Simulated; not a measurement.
# BaB2O5Cu, PBE: a self-consistent calculation at fixed positions

Program: an electronic-structure code (development build), plane waves with its own PAW datasets. The cell matches entry 1510883 of the Crystallography Open Database, at 1.024 times its volume per atom.

## Input

Lengths are in Å, energies in eV and positions fractional. Keys for the starting density, mixing and convergence are left out.

```yaml
crystal:
  lattice:
    - [3.26838693, 4.61908499, 0.0]
    - [3.26838693, -4.61908499, 0.0]
    - [0.42812089, 0.0, -3.97974114]
  atoms:
    - { symbol: Ba, position: [0.0, 0.0, 0.0] }
    - { symbol: B, position: [0.4879, 0.8705, 0.6] }
    - { symbol: B, position: [0.1295, 0.5121, 0.4] }
    - { symbol: O, position: [0.238, 0.762, 0.5] }
    - { symbol: O, position: [0.5411, 0.0853, 0.757] }
    - { symbol: O, position: [0.9147, 0.4589, 0.243] }
    - { symbol: O, position: [0.6666, 0.7608, 0.535] }
    - { symbol: O, position: [0.2392, 0.3334, 0.465] }
    - { symbol: Cu, position: [0.5898, 0.4102, 0.5] }
kpoints:
  mp_grid: { grid: [4, 4, 5], shift: [0.5, 0.5, 0.0] }
magnetization:
  spin_polarized: true
scf:
  occupations: { method: fermi_dirac }
hamiltonian:
  pseudopotentials: { kind: paw }
  xc: pbe
basis:
  ecutwfc: 420
```

## Result

- Free energy: -15731.1348 eV per cell, -1747.9039 eV per atom (its zero depends on the PAW datasets)
- Energy extrapolated to zero smearing: -15731.1311 eV per cell
- Valence electrons: 65
- k-points at the start of the run: 26
- Spin: collinear
- Total spin moment of the cell: about 1.0 μB

Electrons near each atom are the smooth valence density's integral over a sphere (radii in Å: Ba 1.40, B 1.15, O 0.95, Cu 1.40). The spheres may overlap, only waves up to 11 Å⁻¹ are summed, and the values aren't ionic charges. The spin moments are the program's own, from other spheres that don't overlap.

| Atom | Electrons | Spin moment, μB |
|---|---|---|
| Ba 1 | 7.35 | 0.00 |
| B 2 | 5.24 | 0.00 |
| B 3 | 5.24 | 0.00 |
| O 4 | 5.96 | 0.00 |
| O 5 | 5.85 | 0.05 |
| O 6 | 5.85 | 0.05 |
| O 7 | 5.87 | 0.07 |
| O 8 | 5.87 | 0.07 |
| Cu 9 | 19.03 | 0.59 |

Long-wave Fourier components of the smooth valence density, as its integral over the cell times exp(-iG·r), in electrons:

| h k l | d, Å | Re | Im |
|---|---|---|---|
| 0 1 0 | 5.316 | -10.9 | -5.51 |
| 1 0 0 | 5.316 | -10.9 | 5.51 |
| 1 -1 0 | 4.619 | 3.53 | -10.2 |
| 0 0 1 | 3.980 | -28.3 | 0.00 |
| 0 1 1 | 3.329 | 17.5 | 12.3 |
| 1 0 1 | 3.329 | 17.5 | -12.3 |
| 1 1 0 | 3.250 | 6.74 | 0.00 |
| 0 1 -1 | 3.060 | 18.9 | -8.54 |
| 1 0 -1 | 3.060 | 18.9 | 8.54 |
| 1 -1 1 | 3.015 | -4.64 | 7.36 |
| 1 -1 -1 | 3.015 | -4.64 | 7.36 |
| 1 -2 0 | 2.783 | 4.54 | 13.8 |
| 2 -1 0 | 2.783 | 4.54 | 13.8 |
| 1 1 1 | 2.660 | -11.4 | 0.00 |

This state isn't known to be the ground state.
